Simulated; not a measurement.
# S2Au3CsSe, HSE06: a self-consistent calculation at fixed positions

Program: an electronic-structure code (development build), plane waves with its own PAW datasets. The cell is a crystal's, with a point defect. It was generated, and needn't be a real material.

## Input

Lengths are in Å, energies in eV and positions fractional. Keys for the starting density, mixing and convergence are left out.

```yaml
crystal:
  lattice:
    - [6.454738, -0.009137, 0.025172]
    - [-3.235282, 5.531567, -0.002195]
    - [0.020651, 0.009844, 5.277956]
  atoms:
    - { symbol: S, position: [0.646131, 0.289838, 0.326947] }
    - { symbol: S, position: [0.353958, 0.686364, 0.757043] }
    - { symbol: Au, position: [0.487598, 0.96703, 0.039874] }
    - { symbol: Au, position: [0.024454, 0.518719, 0.025742] }
    - { symbol: Au, position: [0.527175, 0.524865, 0.9725] }
    - { symbol: Cs, position: [0.962479, 0.992183, 0.50195] }
    - { symbol: Se, position: [0.31868, 0.610177, 0.27461] }
kpoints:
  mp_grid: { grid: [2, 2, 2], shift: [0, 0, 0] }
magnetization:
  spin_polarized: false
scf:
  occupations: { method: fermi_dirac }
hamiltonian:
  pseudopotentials: { kind: paw }
  xc: hse06
basis:
  ecutwfc: 420
```

## Result

The hybrid ran on the mesh above. Its free energy and density were then corrected to a 3×3×4 mesh, by adding the change that a PBE run showed between the two meshes.

- Free energy: -52405.4207 eV per cell, -7486.4887 eV per atom (its zero depends on the PAW datasets)
- Valence electrons: 94
- k-points at the start of the run: 8
- Spin: not polarised

Electrons near each atom are the smooth valence density's integral over a sphere (radii in Å: S 1.32, Au 1.40, Cs 1.40, Se 1.40). The spheres may overlap, only waves up to 11 Å⁻¹ are summed, and the values aren't ionic charges.

| Atom | Electrons |
|---|---|
| S 1 | 5.28 |
| S 2 | 5.92 |
| Au 3 | 18.28 |
| Au 4 | 18.20 |
| Au 5 | 18.10 |
| Cs 6 | 6.70 |
| Se 7 | 15.89 |

Long-wave Fourier components of the smooth valence density, as its integral over the cell times exp(-iG·r), in electrons:

| h k l | d, Å | Re | Im |
|---|---|---|---|
| 1 -1 0 | 5.581 | -19.0 | 17.5 |
| 1 0 0 | 5.567 | -21.9 | -12.2 |
| 0 1 0 | 5.527 | -24.0 | 16.7 |
| 0 0 1 | 5.278 | 36.9 | -17.0 |
| 1 0 1 | 3.847 | -22.9 | 2.19 |
| 1 -1 1 | 3.844 | -9.48 | 12.3 |
| 1 -1 -1 | 3.825 | -23.1 | -10.6 |
| 0 1 1 | 3.824 | -14.5 | 12.3 |
| 1 0 -1 | 3.814 | -9.06 | -5.37 |
| 0 1 -1 | 3.810 | -18.5 | 1.48 |
| 2 -1 0 | 3.227 | 7.90 | 3.04 |
| 1 -2 0 | 3.204 | 6.31 | -3.60 |
| 1 1 0 | 3.196 | 6.63 | 2.13 |
| 2 -2 0 | 2.790 | 24.3 | -7.88 |

This state isn't known to be the ground state.
